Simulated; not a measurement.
# AgO2In, HSE06: a self-consistent calculation at fixed positions

Program: an electronic-structure code (development build), plane waves with its own PAW datasets. The cell is strained, with displaced atoms. It was generated, and needn't be a real material.

## Input

Lengths are in Å, energies in eV and positions fractional. Keys for the starting density, mixing and convergence are left out.

```yaml
crystal:
  lattice:
    - [1.769951, 2.94527, 0.14494]
    - [-1.715181, 2.913649, 0.097798]
    - [0.072272, -1.683845, 6.321987]
  atoms:
    - { symbol: Ag, position: [0.951246, 0.069671, 0.976319] }
    - { symbol: O, position: [0.133702, 0.105148, 0.326533] }
    - { symbol: O, position: [0.955567, 0.861489, 0.661719] }
    - { symbol: In, position: [0.35057, 0.549873, 0.465137] }
kpoints:
  mp_grid: { grid: [4, 4, 2], shift: [0, 0, 0] }
magnetization:
  spin_polarized: false
scf:
  occupations: { method: fermi_dirac }
hamiltonian:
  pseudopotentials: { kind: paw }
  xc: hse06
basis:
  ecutwfc: 420
```

## Result

The hybrid ran on the mesh above. Its free energy and density were then corrected to a 6×6×3 mesh, by adding the change that a PBE run showed between the two meshes.

- Free energy: -14327.2425 eV per cell, -3581.8106 eV per atom (its zero depends on the PAW datasets)
- Valence electrons: 44
- k-points at the start of the run: 20
- Spin: not polarised

Electrons near each atom are the smooth valence density's integral over a sphere (radii in Å: Ag 1.40, O 0.95, In 1.40). The spheres may overlap, only waves up to 11 Å⁻¹ are summed, and the values aren't ionic charges.

| Atom | Electrons |
|---|---|
| Ag 1 | 18.02 |
| O 2 | 5.74 |
| O 3 | 5.77 |
| In 4 | 12.05 |

Long-wave Fourier components of the smooth valence density, as the integral over the cell of the density times exp(-iG·r), in electrons:

| h k l | d, Å | Re | Im |
|---|---|---|---|
| 0 0 1 | 6.385 | 0.43 | -0.01 |
| 0 0 2 | 3.192 | 15.0 | 6.82 |
| 1 0 0 | 3.008 | 15.1 | -4.40 |
| 0 1 0 | 2.944 | 10.7 | -2.34 |
| 1 1 0 | 2.861 | 20.0 | 2.22 |
| 1 1 -1 | 2.853 | 11.3 | -7.53 |
| 1 0 -1 | 2.823 | 17.6 | 6.43 |
| 0 1 -1 | 2.822 | 18.3 | -10.1 |
| 1 0 1 | 2.630 | 5.88 | 12.9 |
| 0 1 1 | 2.547 | 9.47 | -4.88 |
| 1 1 1 | 2.422 | -0.79 | -3.44 |
| 1 1 -2 | 2.407 | 8.55 | -1.41 |
| 0 1 -2 | 2.325 | -3.81 | -2.98 |
| 1 0 -2 | 2.297 | -1.07 | -0.40 |

This state isn't known to be the ground state.
